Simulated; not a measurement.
# Rh4Si2, r2SCAN0: a self-consistent calculation at fixed positions

Program: an electronic-structure code (development build), plane waves with its own PAW datasets. The cell is a known structure type with other elements put in, at an estimated volume. It was generated, and needn't be a real material.

## Input

Lengths are in Å, energies in eV and positions fractional. Keys for the starting density, mixing and convergence are left out.

```yaml
crystal:
  lattice:
    - [4.959221, 0.0, 0.0]
    - [0.0, 5.419332, 0.0]
    - [0.0, 0.0, 3.286839]
  atoms:
    - { symbol: Rh, position: [0.25, 0.34489, 0.0] }
    - { symbol: Rh, position: [0.75, 0.65511, 0.0] }
    - { symbol: Rh, position: [0.75, 0.15511, 0.5] }
    - { symbol: Rh, position: [0.25, 0.84489, 0.5] }
    - { symbol: Si, position: [0.0, 0.0, 0.0] }
    - { symbol: Si, position: [0.5, 0.5, 0.5] }
kpoints:
  mp_grid: { grid: [3, 2, 4], shift: [0, 0, 0] }
magnetization:
  spin_polarized: false
scf:
  occupations: { method: fermi_dirac }
hamiltonian:
  pseudopotentials: { kind: paw }
  xc: r2scan0
basis:
  ecutwfc: 500
```

## Result

The hybrid ran on the mesh above. Its free energy and density were then corrected to a 4×4×6 mesh, by adding the change that an r2SCAN run showed between the two meshes.

- Free energy: -26934.8621 eV per cell, -4489.1437 eV per atom (its zero depends on the PAW datasets)
- Valence electrons: 76
- k-points at the start of the run: 12
- Spin: not polarised

Electrons near each atom are the smooth valence density's integral over a sphere (radii in Å: Rh 1.40, Si 1.40). The spheres may overlap, only waves up to 11 Å⁻¹ are summed, and the values aren't ionic charges.

| Atom | Electrons |
|---|---|
| Rh 1 | 16.60 |
| Rh 2 | 16.60 |
| Rh 3 | 16.60 |
| Rh 4 | 16.60 |
| Si 5 | 4.90 |
| Si 6 | 4.90 |

Long-wave Fourier components of the smooth valence density, as its integral over the cell times exp(-iG·r), in electrons:

| h k l | d, Å | Re | Im |
|---|---|---|---|
| 1 1 0 | 3.659 | 3.39 | 0.00 |
| 1 -1 0 | 3.659 | 3.39 | 0.00 |
| 0 1 1 | 2.810 | -21.0 | 0.00 |
| 0 1 -1 | 2.810 | -21.0 | 0.00 |
| 1 0 1 | 2.740 | 1.48 | 0.00 |
| 1 0 -1 | 2.740 | 1.48 | 0.00 |
| 0 2 0 | 2.710 | -12.9 | 0.00 |
| 2 0 0 | 2.480 | -34.6 | 0.00 |
| 1 1 1 | 2.445 | -29.0 | 0.00 |
| 1 1 -1 | 2.445 | -29.0 | 0.00 |
| 1 -1 1 | 2.445 | 29.0 | 0.00 |
| 1 -1 -1 | 2.445 | 29.0 | 0.00 |
| 1 2 0 | 2.378 | 31.6 | 0.00 |
| 1 -2 0 | 2.378 | -31.6 | 0.00 |

This state isn't known to be the ground state.
